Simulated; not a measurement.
# LuBi2O4BrCl, PBE: a self-consistent calculation at fixed positions

Program: an electronic-structure code (development build), plane waves with its own PAW datasets. The cell is a crystal's, with a point defect. It was generated, and needn't be a real material.

## Input

Lengths are in Å, energies in eV and positions fractional. Keys for the starting density, mixing and convergence are left out.

```yaml
crystal:
  lattice:
    - [4.117271, 0.081921, -0.000176]
    - [0.081921, 4.220153, -0.024799]
    - [-0.000418, -0.058884, 9.572267]
  atoms:
    - { symbol: Lu, position: [0.022028, 0.002855, 0.996547] }
    - { symbol: Bi, position: [0.479841, 0.501575, 0.739587] }
    - { symbol: Bi, position: [0.49659, 0.491384, 0.271324] }
    - { symbol: O, position: [0.496418, 0.993303, 0.846989] }
    - { symbol: O, position: [0.970696, 0.502411, 0.855896] }
    - { symbol: O, position: [0.500756, 0.971935, 0.146006] }
    - { symbol: O, position: [0.013764, 0.485924, 0.148862] }
    - { symbol: Br, position: [0.012815, 0.9824, 0.505443] }
    - { symbol: Cl, position: [0.004317, 0.069706, 0.282304] }
kpoints:
  mp_grid: { grid: [5, 4, 2], shift: [0.5, 0.5, 0.5] }
magnetization:
  spin_polarized: false
scf:
  occupations: { method: fermi_dirac }
  lower_state_search: "off"
hamiltonian:
  pseudopotentials: { kind: paw }
  xc: pbe
basis:
  ecutwfc: 420
```

## Result

- Free energy: -45657.6145 eV per cell, -5073.0683 eV per atom (its zero depends on the PAW datasets)
- Energy extrapolated to zero smearing: -45657.5492 eV per cell
- Valence electrons: 93
- k-points at the start of the run: 20
- Spin: not polarised

Electrons near each atom are the smooth valence density's integral over a sphere (radii in Å: Lu 1.40, Bi 1.40, O 0.95, Br 1.40, Cl 1.28). The spheres may overlap, only waves up to 11 Å⁻¹ are summed, and the values aren't ionic charges.

| Atom | Electrons |
|---|---|
| Lu 1 | 22.67 |
| Bi 2 | 12.59 |
| Bi 3 | 12.62 |
| O 4 | 5.59 |
| O 5 | 5.58 |
| O 6 | 5.59 |
| O 7 | 5.60 |
| Br 8 | 6.21 |
| Cl 9 | 6.50 |

Long-wave Fourier components of the smooth valence density, as its integral over the cell times exp(-iG·r), in electrons:

| h k l | d, Å | Re | Im |
|---|---|---|---|
| 0 0 1 | 9.572 | 27.4 | -5.49 |
| 0 0 2 | 4.786 | -6.99 | 4.04 |
| 0 1 0 | 4.218 | 8.27 | -1.62 |
| 1 0 0 | 4.115 | 8.45 | -4.30 |
| 0 1 -1 | 3.877 | 18.8 | 3.45 |
| 0 1 1 | 3.842 | 13.9 | -3.14 |
| 1 0 1 | 3.781 | 16.2 | -6.00 |
| 1 0 -1 | 3.780 | 16.2 | 2.16 |
| 0 0 3 | 3.191 | 4.07 | 3.92 |
| 0 1 -2 | 3.183 | 32.6 | 1.10 |
| 0 1 2 | 3.146 | 34.3 | 2.28 |
| 1 0 2 | 3.121 | 32.2 | -0.38 |
| 1 0 -2 | 3.120 | 34.3 | -2.50 |
| 1 1 0 | 3.005 | 20.5 | -4.48 |

This state isn't known to be the ground state.
